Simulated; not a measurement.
# Ni6B6Nb6, PBE: a self-consistent calculation at fixed positions

Program: an electronic-structure code (development build), plane waves with its own PAW datasets. The cell is a slab in vacuum. It was generated, and needn't be a real material.

## Input

Lengths are in Å, energies in eV and positions fractional. Keys for the starting density, mixing and convergence are left out.

```yaml
crystal:
  lattice:
    - [3.246535, 0.0, 0.0]
    - [1.74757, -6.408638, 0.0]
    - [0.0, 0.0, 19.185259]
  atoms:
    - { symbol: Ni, position: [0.649637, 0.619779, 0.120089] }
    - { symbol: Ni, position: [0.766566, 0.597598, 0.279427] }
    - { symbol: Ni, position: [0.624034, 0.624911, 0.448796] }
    - { symbol: Ni, position: [0.356718, 0.379154, 0.034272] }
    - { symbol: Ni, position: [0.312709, 0.40873, 0.205143] }
    - { symbol: Ni, position: [0.228739, 0.433042, 0.370629] }
    - { symbol: B, position: [0.46625, 0.949959, 0.115236] }
    - { symbol: B, position: [0.476474, 0.941351, 0.28936] }
    - { symbol: B, position: [0.404247, 0.940644, 0.438038] }
    - { symbol: B, position: [0.481166, 0.061577, 0.032716] }
    - { symbol: B, position: [0.34051, 0.063129, 0.194887] }
    - { symbol: B, position: [0.41748, 0.109187, 0.359421] }
    - { symbol: Nb, position: [0.870949, 0.220723, 0.109973] }
    - { symbol: Nb, position: [0.81976, 0.209396, 0.285014] }
    - { symbol: Nb, position: [0.771994, 0.230466, 0.434325] }
    - { symbol: Nb, position: [0.094684, 0.834878, 0.043961] }
    - { symbol: Nb, position: [0.036579, 0.765021, 0.193113] }
    - { symbol: Nb, position: [0.01068, 0.836289, 0.357373] }
kpoints:
  mp_grid: { grid: [6, 3, 1], shift: [0.0, 0.5, 0.0] }
magnetization:
  spin_polarized: false
scf:
  occupations: { method: fermi_dirac }
  lower_state_search: "off"
hamiltonian:
  pseudopotentials: { kind: paw }
  xc: pbe
basis:
  ecutwfc: 420
```

## Result

- Free energy: -63284.8541 eV per cell, -3515.8252 eV per atom (its zero depends on the PAW datasets)
- Energy extrapolated to zero smearing: -63284.6918 eV per cell
- Valence electrons: 204
- k-points at the start of the run: 10
- Spin: not polarised

Electrons near each atom are the smooth valence density's integral over a sphere (radii in Å: Ni 1.38, B 1.15, Nb 1.40). The spheres may overlap, only waves up to 11 Å⁻¹ are summed, and the values aren't ionic charges.

| Atom | Electrons |
|---|---|
| Ni 1 | 18.34 |
| Ni 2 | 18.22 |
| Ni 3 | 17.64 |
| Ni 4 | 17.80 |
| Ni 5 | 18.20 |
| Ni 6 | 18.28 |
| B 7 | 3.59 |
| B 8 | 3.38 |
| B 9 | 2.90 |
| B 10 | 3.19 |
| B 11 | 3.13 |
| B 12 | 3.64 |
| Nb 13 | 11.77 |
| Nb 14 | 11.83 |
| Nb 15 | 11.65 |
| Nb 16 | 11.75 |
| Nb 17 | 11.82 |
| Nb 18 | 11.89 |

Long-wave Fourier components of the smooth valence density, as the integral over the cell of the density times exp(-iG·r), in electrons:

| h k l | d, Å | Re | Im |
|---|---|---|---|
| 0 0 1 | 19.185 | 7.82 | -132 |
| 0 0 2 | 9.593 | -3.35 | 0.22 |
| 0 1 0 | 6.409 | -47.0 | 2.00 |
| 0 0 3 | 6.395 | 9.23 | -45.5 |
| 0 1 1 | 6.079 | 5.21 | 28.7 |
| 0 1 -1 | 6.079 | -0.49 | -36.1 |
| 0 1 2 | 5.329 | 8.57 | -3.60 |
| 0 1 -2 | 5.329 | 2.58 | -2.44 |
| 0 0 4 | 4.796 | -6.28 | -2.12 |
| 0 1 3 | 4.527 | 4.74 | -5.26 |
| 0 1 -3 | 4.527 | 4.76 | -16.1 |
| 0 1 4 | 3.840 | -6.82 | -12.4 |
| 0 1 -4 | 3.840 | 1.40 | 5.26 |
| 0 0 5 | 3.837 | 8.32 | -27.0 |

This state isn't known to be the ground state. Spin polarisation was switched off, and a magnetic state may lie much lower.
